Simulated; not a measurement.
# Co6Ta2, PBE: a self-consistent calculation at fixed positions

Program: an electronic-structure code (development build), plane waves with its own PAW datasets. The cell is a known structure type with other elements put in, at an estimated volume. It was generated, and needn't be a real material.

## Input

Lengths are in Å, energies in eV and positions fractional. Keys for the starting density, mixing and convergence are left out.

```yaml
crystal:
  lattice:
    - [5.120358, 0.0, 0.0]
    - [0.0, 4.216113, 0.0]
    - [0.0, 0.0, 4.506433]
  atoms:
    - { symbol: Co, position: [0.0, 0.5, 0.345], spin: 3, spin_axis: [0.44721, 0.0, 0.89443] }
    - { symbol: Co, position: [0.5, 0.0, 0.655], spin: 3, spin_axis: [0.44721, 0.0, -0.89443] }
    - { symbol: Co, position: [0.25, 0.0, 0.155], spin: 3, spin_axis: [0.44721, 0.0, 0.89443] }
    - { symbol: Co, position: [0.75, 0.0, 0.155], spin: 3, spin_axis: [0.44721, 0.0, -0.89443] }
    - { symbol: Co, position: [0.75, 0.5, 0.845], spin: 3, spin_axis: [0.44721, 0.0, 0.89443] }
    - { symbol: Co, position: [0.25, 0.5, 0.845], spin: 3, spin_axis: [0.44721, 0.0, -0.89443] }
    - { symbol: Ta, position: [0.0, 0.0, 0.655] }
    - { symbol: Ta, position: [0.5, 0.5, 0.345] }
kpoints:
  mp_grid: { grid: [4, 4, 4], shift: [0.0, 0.0, 0.5] }
magnetization:
  noncollinear: true
  spin_orbit: false
scf:
  occupations: { method: fermi_dirac }
hamiltonian:
  pseudopotentials: { kind: paw }
  xc: pbe
basis:
  ecutwfc: 420
```

## Result

- Free energy: -50622.6908 eV per cell, -6327.8364 eV per atom (its zero depends on the PAW datasets)
- Energy extrapolated to zero smearing: -50622.5406 eV per cell
- Valence electrons: 128
- k-points at the start of the run: 24
- Spin: spinor wavefunctions
- Total spin moment of the cell: about (4.0, 0.0, 0.0) μB

Electrons near each atom are the smooth valence density's integral over a sphere (radii in Å: Co 1.39, Ta 1.40). The spheres may overlap, only waves up to 11 Å⁻¹ are summed, and the values aren't ionic charges. The spin moments are the program's own, under a smooth weight round each atom that overlaps its neighbours', so an atom can show some of a neighbour's spin and they needn't add up to the total.

| Atom | Electrons | Spin moment (x, y, z), μB |
|---|---|---|
| Co 1 | 17.14 | 0.69, 0.00, 0.00 |
| Co 2 | 17.14 | 0.69, 0.00, 0.00 |
| Co 3 | 17.10 | 0.77, 0.00, 0.00 |
| Co 4 | 17.10 | 0.77, 0.00, 0.00 |
| Co 5 | 17.10 | 0.77, 0.00, 0.00 |
| Co 6 | 17.10 | 0.77, 0.00, 0.00 |
| Ta 7 | 11.60 | -0.15, 0.00, 0.00 |
| Ta 8 | 11.60 | -0.15, 0.00, 0.00 |

Long-wave Fourier components of the smooth valence density, as the integral over the cell of the density times exp(-iG·r), in electrons:

| h k l | d, Å | Re | Im |
|---|---|---|---|
| 0 0 1 | 4.506 | 6.01 | 0.00 |
| 1 0 1 | 3.383 | 0.00 | -9.70 |
| 1 0 -1 | 3.383 | 0.00 | 9.70 |
| 1 1 0 | 3.255 | -11.9 | 0.00 |
| 1 -1 0 | 3.255 | -11.9 | 0.00 |
| 0 1 1 | 3.079 | 0.00 | -10.0 |
| 0 1 -1 | 3.079 | 0.00 | 10.0 |
| 1 1 1 | 2.639 | 6.98 | 0.00 |
| 1 1 -1 | 2.639 | 6.98 | 0.00 |
| 1 -1 1 | 2.639 | 6.98 | 0.00 |
| 1 -1 -1 | 2.639 | 6.98 | 0.00 |
| 2 0 0 | 2.560 | -12.3 | 0.00 |
| 0 0 2 | 2.253 | -26.3 | 0.00 |
| 2 0 1 | 2.226 | -39.9 | 0.00 |

This state isn't known to be the ground state.
